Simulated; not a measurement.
# H2, PBE: a self-consistent calculation at fixed positions

Program: an electronic-structure code (development build), plane waves with its own PAW datasets. The system is an isolated atom, molecule or cluster in a periodic box.

## Input

Lengths are in Å, energies in eV and positions fractional. Keys for the starting density, mixing and convergence are left out.

```yaml
crystal:
  lattice:
    - [8.67775, 0.0, 0.0]
    - [0.0, 8.67775, 0.0]
    - [0.0, 0.0, 8.67775]
  atoms:
    - { symbol: H, position: [0.5, 0.5, 0.465964663], spin: 4.0 }
    - { symbol: H, position: [0.5, 0.5, 0.534035337] }
kpoints:
  mp_grid: { grid: [1, 1, 1], shift: [0.0, 0.0, 0.0] }
magnetization:
  spin_polarized: true
scf:
  occupations: { method: gaussian, width: 0.0213 }
hamiltonian:
  pseudopotentials: { kind: paw }
  xc: pbe
basis:
  ecutwfc: 420
```

## Result

- Free energy: -31.1093 eV per cell, -15.5546 eV per atom (its zero depends on the PAW datasets)
- Energy extrapolated to zero smearing: -31.1093 eV per cell
- Valence electrons: 2
- k-points at the start of the run: 1
- Spin: collinear, with every site's spin moment under 0.01 μB

Electrons near each atom are the smooth valence density's integral over a sphere (radii in Å: H 0.66). The spheres may overlap, only waves up to 11 Å⁻¹ are summed, and the values aren't ionic charges.

| Atom | Electrons |
|---|---|
| H 1 | 0.96 |
| H 2 | 0.96 |

Long-wave Fourier components of the smooth valence density, as its integral over the cell times exp(-iG·r), in electrons:

| h k l | d, Å | Re | Im |
|---|---|---|---|
| 0 0 1 | 8.678 | -1.88 | 0.00 |
| 0 1 0 | 8.678 | -1.90 | 0.00 |
| 1 0 0 | 8.678 | -1.90 | 0.00 |
| 0 1 1 | 6.136 | 1.79 | 0.00 |
| 0 1 -1 | 6.136 | 1.79 | 0.00 |
| 1 0 1 | 6.136 | 1.79 | 0.00 |
| 1 0 -1 | 6.136 | 1.79 | 0.00 |
| 1 1 0 | 6.136 | 1.81 | 0.00 |
| 1 -1 0 | 6.136 | 1.81 | 0.00 |
| 1 1 1 | 5.010 | -1.70 | 0.00 |
| 1 1 -1 | 5.010 | -1.70 | 0.00 |
| 1 -1 1 | 5.010 | -1.70 | 0.00 |
| 1 -1 -1 | 5.010 | -1.70 | 0.00 |
| 0 0 2 | 4.339 | 1.57 | 0.00 |

This state isn't known to be the ground state.
